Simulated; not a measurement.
# Al2Hg2, PBE: a self-consistent calculation at fixed positions

Program: an electronic-structure code (development build), plane waves with its own PAW datasets. The cell is a known structure type with other elements put in, then strained and with its atoms displaced. It was generated, and needn't be a real material.

## Input

Lengths are in Å, energies in eV and positions fractional. Keys for the starting density, mixing and convergence are left out.

```yaml
crystal:
  lattice:
    - [3.116932, 0.002718, -0.013374]
    - [-1.556112, 2.705317, 0.022163]
    - [-1.597961, 0.954685, 9.406845]
  atoms:
    - { symbol: Al, position: [0.368929, 0.625655, 0.124486] }
    - { symbol: Al, position: [0.624113, 0.370863, 0.879448] }
    - { symbol: Hg, position: [0.856243, 0.113378, 0.637514] }
    - { symbol: Hg, position: [0.126891, 0.87525, 0.369933] }
kpoints:
  mp_grid: { grid: [7, 7, 2], shift: [0.0, 0.5, 0.0] }
magnetization:
  spin_polarized: false
scf:
  occupations: { method: fermi_dirac }
  lower_state_search: "off"
hamiltonian:
  pseudopotentials: { kind: paw }
  xc: pbe
basis:
  ecutwfc: 420
```

## Result

- Free energy: -28701.2511 eV per cell, -7175.3128 eV per atom (its zero depends on the PAW datasets)
- Energy extrapolated to zero smearing: -28701.2225 eV per cell
- Valence electrons: 46
- k-points at the start of the run: 50
- Spin: not polarised

Electrons near each atom are the smooth valence density's integral over a sphere (radii in Å: Al 1.40, Hg 1.40). The spheres may overlap, only waves up to 11 Å⁻¹ are summed, and the values aren't ionic charges.

| Atom | Electrons |
|---|---|
| Al 1 | 1.89 |
| Al 2 | 1.90 |
| Hg 3 | 18.65 |
| Hg 4 | 18.64 |

Long-wave Fourier components of the smooth valence density, as its integral over the cell times exp(-iG·r), in electrons:

| h k l | d, Å | Re | Im |
|---|---|---|---|
| 0 0 1 | 9.394 | -21.6 | 0.55 |
| 0 0 2 | 4.697 | -3.46 | 0.17 |
| 0 0 3 | 3.131 | 20.3 | -1.45 |
| 0 1 0 | 2.691 | 16.3 | 0.59 |
| 1 0 0 | 2.690 | 14.6 | 0.78 |
| 1 -1 -1 | 2.690 | 16.9 | 0.69 |
| 0 1 1 | 2.664 | 0.39 | 0.00 |
| 1 0 -1 | 2.656 | 2.67 | 0.21 |
| 1 -1 0 | 2.644 | -0.63 | -0.01 |
| 1 -1 -2 | 2.531 | -21.2 | -1.35 |
| 1 0 1 | 2.522 | -21.3 | -0.63 |
| 0 1 -1 | 2.517 | -21.2 | -1.24 |
| 0 1 2 | 2.451 | -15.4 | 0.17 |
| 1 0 -2 | 2.439 | -16.5 | -1.66 |

This state isn't known to be the ground state.
